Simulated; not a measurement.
# Cr2Ti2S6, a composed functional: a self-consistent calculation at fixed positions

Program: an electronic-structure code (development build), plane waves with its own PAW datasets. The cell is a known structure type with other elements put in, at an estimated volume. It was generated, and needn't be a real material.

## Input

Lengths are in Å, energies in eV and positions fractional. Keys for the starting density, mixing and convergence are left out.

```yaml
crystal:
  lattice:
    - [0.0, -3.50640564, 5.14379717]
    - [2.86630493, -2.01971107, -5.14379717]
    - [3.89390538, 2.01971107, 5.14379717]
  atoms:
    - { symbol: Cr, position: [0.642, 0.358, 0.074] }
    - { symbol: Cr, position: [0.358, 0.642, 0.926] }
    - { symbol: Ti, position: [0.858, 0.142, 0.426] }
    - { symbol: Ti, position: [0.142, 0.858, 0.574] }
    - { symbol: S, position: [0.055, 0.555, 0.75] }
    - { symbol: S, position: [0.445, 0.25, 0.75] }
    - { symbol: S, position: [0.75, 0.945, 0.75] }
    - { symbol: S, position: [0.945, 0.445, 0.25] }
    - { symbol: S, position: [0.555, 0.75, 0.25] }
    - { symbol: S, position: [0.25, 0.055, 0.25] }
kpoints:
  mp_grid: { grid: [4, 4, 3], shift: [0.0, 0.0, 0.5] }
magnetization:
  spin_polarized: false
scf:
  occupations: { method: fermi_dirac }
  lower_state_search: "off"
hamiltonian:
  pseudopotentials: { kind: paw }
  xc: { exchange: { b88: 0.28, rpbe: 0.72 }, correlation: lda }
basis:
  ecutwfc: 420
```

## Result

- Free energy: -17412.2844 eV per cell, -1741.2284 eV per atom (its zero depends on the PAW datasets)
- Energy extrapolated to zero smearing: -17411.9893 eV per cell
- Valence electrons: 88
- k-points at the start of the run: 26
- Spin: not polarised

Electrons near each atom are the smooth valence density's integral over a sphere (radii in Å: Cr 1.40, Ti 1.40, S 1.32). The spheres may overlap, only waves up to 11 Å⁻¹ are summed, and the values aren't ionic charges.

| Atom | Electrons |
|---|---|
| Cr 1 | 13.15 |
| Cr 2 | 13.15 |
| Ti 3 | 10.86 |
| Ti 4 | 10.86 |
| S 5 | 5.44 |
| S 6 | 5.44 |
| S 7 | 5.44 |
| S 8 | 5.44 |
| S 9 | 5.44 |
| S 10 | 5.44 |

Long-wave Fourier components of the smooth valence density, as its integral over the cell times exp(-iG·r), in electrons:

| h k l | d, Å | Re | Im |
|---|---|---|---|
| 0 0 1 | 5.726 | 3.84 | 0.00 |
| 1 -1 1 | 5.144 | -2.73 | 0.00 |
| 1 0 0 | 5.144 | -2.73 | 0.00 |
| 0 1 0 | 5.144 | -2.73 | 0.00 |
| 1 0 1 | 4.566 | -11.4 | 0.00 |
| 1 -1 0 | 4.566 | -11.4 | 0.00 |
| 0 1 -1 | 4.566 | -11.4 | 0.00 |
| 1 0 -1 | 3.359 | -30.4 | 0.00 |
| 1 -1 2 | 3.359 | -30.4 | 0.00 |
| 0 1 1 | 3.359 | -30.4 | 0.00 |
| 2 -1 1 | 3.113 | 25.8 | 0.00 |
| 1 1 0 | 3.113 | 25.8 | 0.00 |
| 1 -2 1 | 3.113 | 25.8 | 0.00 |
| 0 1 -2 | 2.897 | 1.05 | 0.00 |

This state isn't known to be the ground state.
